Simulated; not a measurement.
# GaAg, a composed functional: a self-consistent calculation at fixed positions

Program: an electronic-structure code (development build), plane waves with its own PAW datasets. The cell is strained, with displaced atoms. It was generated, and needn't be a real material.

## Input

Lengths are in Å, energies in eV and positions fractional. Keys for the starting density, mixing and convergence are left out.

```yaml
crystal:
  lattice:
    - [3.150619, -0.039377, 0.020751]
    - [-0.039377, 3.037391, -0.004529]
    - [0.020751, -0.004529, 3.06496]
  atoms:
    - { symbol: Ga, position: [0.476965, 0.518841, 0.458359] }
    - { symbol: Ag, position: [0.014707, 0.012234, 0.001623] }
kpoints:
  mp_grid: { grid: [6, 6, 6], shift: [0.5, 0.0, 0.5] }
magnetization:
  spin_polarized: false
scf:
  occupations: { method: cold, width: 0.1149 }
  lower_state_search: "off"
hamiltonian:
  pseudopotentials: { kind: paw }
  xc: { exchange: { slater: 0.21, rpbe: 0.79 }, correlation: lda }
basis:
  ecutwfc: 420
```

## Result

- Free energy: -11408.6108 eV per cell, -5704.3054 eV per atom (its zero depends on the PAW datasets)
- Energy extrapolated to zero smearing: -11408.6114 eV per cell
- Valence electrons: 32
- k-points at the start of the run: 108
- Spin: not polarised

Electrons near each atom are the smooth valence density's integral over a sphere (radii in Å: Ga 1.40, Ag 1.40). The spheres may overlap, only waves up to 11 Å⁻¹ are summed, and the values aren't ionic charges.

| Atom | Electrons |
|---|---|
| Ga 1 | 12.32 |
| Ag 2 | 18.41 |

Long-wave Fourier components of the smooth valence density, as its integral over the cell times exp(-iG·r), in electrons:

| h k l | d, Å | Re | Im |
|---|---|---|---|
| 1 0 0 | 3.150 | 3.77 | -2.56 |
| 0 0 1 | 3.065 | 3.94 | -2.52 |
| 0 1 0 | 3.037 | 3.60 | 0.10 |
| 1 -1 0 | 2.214 | 16.7 | 1.79 |
| 1 0 1 | 2.211 | 16.3 | 1.96 |
| 1 0 -1 | 2.182 | 16.7 | -1.63 |
| 0 1 -1 | 2.160 | 16.0 | -3.33 |
| 1 1 0 | 2.159 | 16.4 | -1.37 |
| 0 1 1 | 2.154 | 16.4 | 0.24 |
| 1 -1 1 | 1.805 | 1.64 | -3.38 |
| 1 -1 -1 | 1.785 | 0.73 | -0.05 |
| 1 1 1 | 1.771 | 0.83 | -3.02 |
| 1 1 -1 | 1.759 | 0.73 | 0.36 |
| 2 0 0 | 1.575 | 10.9 | 0.58 |

This state isn't known to be the ground state.
